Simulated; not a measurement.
# NEr3In, r2SCAN: a self-consistent calculation at fixed positions

Program: an electronic-structure code (development build), plane waves with its own PAW datasets. The cell matches entry 1533901 of the Crystallography Open Database, at 1.030 times its volume per atom.

## Input

Lengths are in Å, energies in eV and positions fractional. Keys for the starting density, mixing and convergence are left out.

```yaml
crystal:
  lattice:
    - [4.784168, 0.0, 0.0]
    - [0.0, 4.784168, 0.0]
    - [0.0, 0.0, 4.784168]
  atoms:
    - { symbol: "N", position: [0.5, 0.5, 0.5] }
    - { symbol: Er, position: [0.5, 0.5, 0.0] }
    - { symbol: Er, position: [0.0, 0.5, 0.5] }
    - { symbol: Er, position: [0.5, 0.0, 0.5] }
    - { symbol: In, position: [0.0, 0.0, 0.0] }
kpoints:
  mp_grid: { grid: [4, 4, 4], shift: [0.5, 0.5, 0.5] }
magnetization:
  spin_polarized: false
scf:
  occupations: { method: fermi_dirac }
  lower_state_search: standard
hamiltonian:
  pseudopotentials: { kind: paw }
  xc: r2scan
basis:
  ecutwfc: 500
```

## Result

- Free energy: -42291.9298 eV per cell, -8458.3860 eV per atom (its zero depends on the PAW datasets)
- Energy extrapolated to zero smearing: -42291.3778 eV per cell
- Valence electrons: 84
- k-points at the start of the run: 32 (the crystal's symmetry wasn't imposed)
- Spin: not polarised

Electrons near each atom are the smooth valence density's integral over a sphere (radii in Å: N 1.02, Er 1.40, In 1.40). The spheres may overlap, only waves up to 11 Å⁻¹ are summed, and the values aren't ionic charges.

| Atom | Electrons |
|---|---|
| N 1 | 4.90 |
| Er 2 | 20.04 |
| Er 3 | 20.04 |
| Er 4 | 20.04 |
| In 5 | 11.58 |

Long-wave Fourier components of the smooth valence density, as its integral over the cell times exp(-iG·r), in electrons:

| h k l | d, Å | Re | Im |
|---|---|---|---|
| 0 0 1 | 4.784 | -12.2 | 0.00 |
| 0 1 0 | 4.784 | -12.2 | 0.00 |
| 1 0 0 | 4.784 | -12.2 | 0.00 |
| 0 1 1 | 3.383 | -3.34 | 0.00 |
| 0 1 -1 | 3.383 | -3.34 | 0.00 |
| 1 0 1 | 3.383 | -3.34 | 0.00 |
| 1 0 -1 | 3.383 | -3.34 | 0.00 |
| 1 1 0 | 3.383 | -3.34 | 0.00 |
| 1 -1 0 | 3.383 | -3.34 | 0.00 |
| 1 1 1 | 2.762 | 44.8 | 0.00 |
| 1 1 -1 | 2.762 | 44.9 | 0.00 |
| 1 -1 1 | 2.762 | 44.9 | 0.00 |
| 1 -1 -1 | 2.762 | 44.9 | 0.00 |
| 0 0 2 | 2.392 | 45.6 | 0.00 |

This state isn't known to be the ground state.
